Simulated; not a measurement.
# ZrB, r2SCAN: a self-consistent calculation at fixed positions

Program: an electronic-structure code (development build), plane waves with its own PAW datasets. The cell is a known structure type with other elements put in, at an estimated volume. It was generated, and needn't be a real material.

## Input

Lengths are in Å, energies in eV and positions fractional. Keys for the starting density, mixing and convergence are left out.

```yaml
crystal:
  lattice:
    - [0.0, 2.213883, 2.213883]
    - [2.213883, 0.0, 2.213883]
    - [2.213883, 2.213883, 0.0]
  atoms:
    - { symbol: Zr, position: [0.5, 0.5, 0.5] }
    - { symbol: B, position: [0.0, 0.0, 0.0] }
kpoints:
  mp_grid: { grid: [7, 7, 7], shift: [0.0, 0.0, 0.0] }
magnetization:
  spin_polarized: false
scf:
  occupations: { method: fermi_dirac }
  lower_state_search: "off"
hamiltonian:
  pseudopotentials: { kind: paw }
  xc: r2scan
basis:
  ecutwfc: 500
```

## Result

- Free energy: -4350.7319 eV per cell, -2175.3660 eV per atom (its zero depends on the PAW datasets)
- Energy extrapolated to zero smearing: -4350.7128 eV per cell
- Valence electrons: 15
- k-points at the start of the run: 20
- Spin: not polarised

Electrons near each atom are the smooth valence density's integral over a sphere (radii in Å: Zr 1.40, B 1.15). The spheres may overlap, only waves up to 11 Å⁻¹ are summed, and the values aren't ionic charges.

| Atom | Electrons |
|---|---|
| Zr 1 | 10.95 |
| B 2 | 3.38 |

Long-wave Fourier components of the smooth valence density, as its integral over the cell times exp(-iG·r), in electrons:

| h k l | d, Å | Re | Im |
|---|---|---|---|
| 0 0 1 | 2.556 | -3.76 | 0.00 |
| 0 1 0 | 2.556 | -3.76 | 0.00 |
| 1 0 0 | 2.556 | -3.76 | 0.00 |
| 1 1 1 | 2.556 | -3.76 | 0.00 |
| 0 1 1 | 2.214 | 4.61 | 0.00 |
| 1 0 1 | 2.214 | 4.61 | 0.00 |
| 1 1 0 | 2.214 | 4.61 | 0.00 |
| 0 1 -1 | 1.565 | 1.76 | 0.00 |
| 1 0 -1 | 1.565 | 1.76 | 0.00 |
| 1 1 2 | 1.565 | 1.76 | 0.00 |
| 1 -1 0 | 1.565 | 1.76 | 0.00 |
| 1 2 1 | 1.565 | 1.76 | 0.00 |
| 2 1 1 | 1.565 | 1.76 | 0.00 |
| 0 1 2 | 1.335 | -0.87 | 0.00 |

This state isn't known to be the ground state.
